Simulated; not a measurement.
# Yb2Au2Sn2, a composed functional +U: a self-consistent calculation at fixed positions

Program: an electronic-structure code (development build), plane waves with its own PAW datasets. The cell is a known structure type with other elements put in, at an estimated volume. It was generated, and needn't be a real material.

## Input

Lengths are in Å, energies in eV and positions fractional. Keys for the starting density, mixing and convergence are left out.

```yaml
crystal:
  lattice:
    - [2.401752, 4.159955, 0.0]
    - [-2.401752, 4.159955, 0.0]
    - [0.0, 0.0, 7.724456]
  atoms:
    - { symbol: Yb, position: [0.0, 0.0, 0.25] }
    - { symbol: Yb, position: [0.0, 0.0, 0.75] }
    - { symbol: Au, position: [0.3333, 0.3334, 0.0619] }
    - { symbol: Au, position: [0.6666, 0.6667, 0.5619] }
    - { symbol: Sn, position: [0.3333, 0.3334, 0.4778] }
    - { symbol: Sn, position: [0.6666, 0.6667, 0.9778] }
kpoints:
  mp_grid: { grid: [4, 4, 3], shift: [0.0, 0.0, 0.0] }
magnetization:
  spin_polarized: false
scf:
  occupations: { method: fermi_dirac }
hamiltonian:
  pseudopotentials: { kind: paw }
  xc: { exchange: r2scan, correlation: pbesol }
  hubbard:
    projectors: all-electron-ortho-atomic
    sites: [{ species: Yb, l: f, u_eff: 5.94 }]
basis:
  ecutwfc: 500
```

## Result

- Free energy: -66088.5526 eV per cell, -11014.7588 eV per atom (its zero depends on the PAW datasets)
- Energy extrapolated to zero smearing: -66088.4851 eV per cell
- Valence electrons: 114
- k-points at the start of the run: 17
- Spin: not polarised

Electrons near each atom are the smooth valence density's integral over a sphere (radii in Å: Yb 1.40, Au 1.40, Sn 1.40). The spheres may overlap, only waves up to 11 Å⁻¹ are summed, and the values aren't ionic charges.

| Atom | Electrons |
|---|---|
| Yb 1 | 22.06 |
| Yb 2 | 22.06 |
| Au 3 | 17.87 |
| Au 4 | 17.87 |
| Sn 5 | 12.27 |
| Sn 6 | 12.27 |

Eigenvalues of the Hubbard occupation matrices (for one spin):

- Yb 1 4f: 0.99 0.99 0.99 1.00 1.00 1.00 1.00
- Yb 2 4f: 0.99 0.99 0.99 1.00 1.00 1.00 1.00

Long-wave Fourier components of the smooth valence density, as the integral over the cell of the density times exp(-iG·r), in electrons:

| h k l | d, Å | Re | Im |
|---|---|---|---|
| 0 1 0 | 4.160 | 13.5 | 0.01 |
| 1 0 0 | 4.160 | 13.5 | -0.01 |
| 1 1 0 | 4.160 | 13.5 | 0.00 |
| 0 0 2 | 3.862 | 1.55 | -14.4 |
| 0 1 1 | 3.663 | -11.3 | -5.57 |
| 0 1 -1 | 3.663 | 11.3 | -5.58 |
| 1 0 1 | 3.663 | -11.3 | -5.58 |
| 1 0 -1 | 3.663 | 11.3 | -5.57 |
| 1 1 1 | 3.663 | 11.3 | 5.58 |
| 1 1 -1 | 3.663 | -11.3 | 5.58 |
| 0 1 2 | 2.830 | -47.3 | 5.63 |
| 0 1 -2 | 2.830 | -47.3 | -5.62 |
| 1 0 2 | 2.830 | -47.3 | 5.62 |
| 1 0 -2 | 2.830 | -47.3 | -5.63 |

This state isn't known to be the ground state.
